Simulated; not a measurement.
# Br4Cu4Se4Hg4, PBE +U: a self-consistent calculation at fixed positions

Program: an electronic-structure code (development build), plane waves with its own PAW datasets. The cell is a crystal's, with a point defect. It was generated, and needn't be a real material.

## Input

Lengths are in Å, energies in eV and positions fractional. Keys for the starting density, mixing and convergence are left out.

```yaml
crystal:
  lattice:
    - [10.000713, 0.029189, 0.001635]
    - [0.012338, 4.330895, -0.008851]
    - [0.001484, -0.019, 9.245147]
  atoms:
    - { symbol: Br, position: [0.281564, 0.971691, 0.462594] }
    - { symbol: Br, position: [0.741793, 0.048401, 0.527509] }
    - { symbol: Cu, position: [0.098119, 0.024622, 0.212737], spin: 1.0 }
    - { symbol: Br, position: [0.402265, 0.998036, 0.200791] }
    - { symbol: Cu, position: [0.58431, 0.994552, 0.790352], spin: 1.0 }
    - { symbol: Cu, position: [0.911265, 0.996364, 0.781703], spin: 1.0 }
    - { symbol: Cu, position: [0.246455, 0.972952, 0.98309], spin: 1.0 }
    - { symbol: Br, position: [0.765269, 0.037522, 0.978166] }
    - { symbol: Se, position: [0.006779, 0.49735, 0.771332] }
    - { symbol: Se, position: [0.484088, 0.4779, 0.760478] }
    - { symbol: Se, position: [0.498899, 0.49359, 0.20522] }
    - { symbol: Se, position: [0.006358, 0.497196, 0.209222] }
    - { symbol: Hg, position: [0.246088, 0.47332, 0.786123] }
    - { symbol: Hg, position: [0.742869, 0.4929, 0.221651] }
    - { symbol: Hg, position: [0.9893, 0.522065, 0.510737] }
    - { symbol: Hg, position: [0.509161, 0.515198, 0.478831] }
kpoints:
  mp_grid: { grid: [2, 4, 2], shift: [0.0, 0.0, 0.0] }
magnetization:
  spin_polarized: true
scf:
  occupations: { method: methfessel_paxton, width: 0.2674 }
hamiltonian:
  pseudopotentials: { kind: paw }
  xc: pbe
  hubbard:
    sites: [{ species: Cu, l: d, u_eff: 1.86 }]
    projectors: all-electron-ortho-atomic
basis:
  ecutwfc: 420
```

## Result

- Free energy: -114760.7836 eV per cell, -7172.5490 eV per atom (its zero depends on the PAW datasets)
- Energy extrapolated to zero smearing: -114760.7886 eV per cell
- Valence electrons: 248
- k-points at the start of the run: 12
- Spin: collinear, with every site's spin moment under 0.01 μB

Electrons near each atom are the smooth valence density's integral over a sphere (radii in Å: Br 1.40, Cu 1.40, Se 1.40, Hg 1.40). The spheres may overlap, only waves up to 11 Å⁻¹ are summed, and the values aren't ionic charges.

| Atom | Electrons |
|---|---|
| Br 1 | 6.08 |
| Br 2 | 6.01 |
| Cu 3 | 18.47 |
| Br 4 | 6.29 |
| Cu 5 | 18.43 |
| Cu 6 | 18.58 |
| Cu 7 | 18.23 |
| Br 8 | 6.16 |
| Se 9 | 15.28 |
| Se 10 | 15.20 |
| Se 11 | 15.24 |
| Se 12 | 15.05 |
| Hg 13 | 18.70 |
| Hg 14 | 18.61 |
| Hg 15 | 18.54 |
| Hg 16 | 18.55 |

Long-wave Fourier components of the smooth valence density, as the integral over the cell of the density times exp(-iG·r), in electrons:

| h k l | d, Å | Re | Im |
|---|---|---|---|
| 1 0 0 | 10.001 | 8.68 | -7.74 |
| 0 0 1 | 9.245 | 7.70 | 13.9 |
| 1 0 1 | 6.790 | 8.14 | -19.6 |
| 1 0 -1 | 6.787 | -0.13 | -9.98 |
| 2 0 0 | 5.000 | 45.3 | -10.7 |
| 0 0 2 | 4.622 | -65.8 | 4.96 |
| 2 0 1 | 4.399 | -49.5 | 0.63 |
| 2 0 -1 | 4.398 | -20.2 | -10.9 |
| 0 1 0 | 4.331 | -30.5 | -2.81 |
| 1 0 2 | 4.197 | -4.47 | -21.7 |
| 1 0 -2 | 4.195 | -13.8 | -3.56 |
| 1 1 0 | 3.983 | 10.9 | -6.49 |
| 1 -1 0 | 3.966 | 7.74 | -6.63 |
| 0 1 -1 | 3.928 | 38.4 | -17.2 |

This state isn't known to be the ground state.
